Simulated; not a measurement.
# SbAg2Tb, PBE: a self-consistent calculation at fixed positions

Program: an electronic-structure code (development build), plane waves with its own PAW datasets. The cell is a known structure type with other elements put in, then strained and with its atoms displaced. It was generated, and needn't be a real material.

## Input

Lengths are in Å, energies in eV and positions fractional. Keys for the starting density, mixing and convergence are left out.

```yaml
crystal:
  lattice:
    - [-0.101332, 3.587407, 3.507695]
    - [3.507549, -0.038545, 3.444908]
    - [3.470087, 3.487159, -0.001084]
  atoms:
    - { symbol: Sb, position: [0.028709, 0.009808, 0.963736] }
    - { symbol: Ag, position: [0.244455, 0.276411, 0.238925] }
    - { symbol: Ag, position: [0.759176, 0.781537, 0.734414] }
    - { symbol: Tb, position: [0.527885, 0.519699, 0.497704] }
kpoints:
  mp_grid: { grid: [4, 5, 5], shift: [0.5, 0.0, 0.0] }
magnetization:
  spin_polarized: false
scf:
  occupations: { method: fermi_dirac }
  lower_state_search: "off"
hamiltonian:
  pseudopotentials: { kind: paw }
  xc: pbe
basis:
  ecutwfc: 420
```

## Result

- Free energy: -31605.6794 eV per cell, -7901.4199 eV per atom (its zero depends on the PAW datasets)
- Energy extrapolated to zero smearing: -31605.2596 eV per cell
- Valence electrons: 72
- k-points at the start of the run: 50
- Spin: not polarised

Electrons near each atom are the smooth valence density's integral over a sphere (radii in Å: Sb 1.40, Ag 1.40, Tb 1.40). The spheres may overlap, only waves up to 11 Å⁻¹ are summed, and the values aren't ionic charges.

| Atom | Electrons |
|---|---|
| Sb 1 | 13.08 |
| Ag 2 | 18.12 |
| Ag 3 | 18.12 |
| Tb 4 | 16.93 |

Long-wave Fourier components of the smooth valence density, as its integral over the cell times exp(-iG·r), in electrons:

| h k l | d, Å | Re | Im |
|---|---|---|---|
| 1 0 0 | 4.170 | -1.75 | 0.49 |
| 0 1 0 | 4.071 | -2.59 | 0.98 |
| 0 0 1 | 4.017 | -3.83 | 2.23 |
| 1 1 1 | 4.015 | -3.99 | 3.95 |
| 1 0 1 | 3.554 | -5.08 | -3.67 |
| 0 1 1 | 3.537 | -5.07 | 2.97 |
| 1 1 0 | 3.476 | -5.28 | -0.85 |
| 1 -1 0 | 2.557 | 39.5 | 2.33 |
| 2 1 1 | 2.506 | 37.7 | -8.50 |
| 1 0 -1 | 2.501 | 38.2 | -6.89 |
| 0 1 -1 | 2.464 | 37.3 | -9.05 |
| 1 1 2 | 2.460 | 37.9 | -1.63 |
| 1 2 1 | 2.458 | 36.6 | -10.6 |
| 2 0 1 | 2.175 | -3.24 | 1.91 |

This state isn't known to be the ground state.
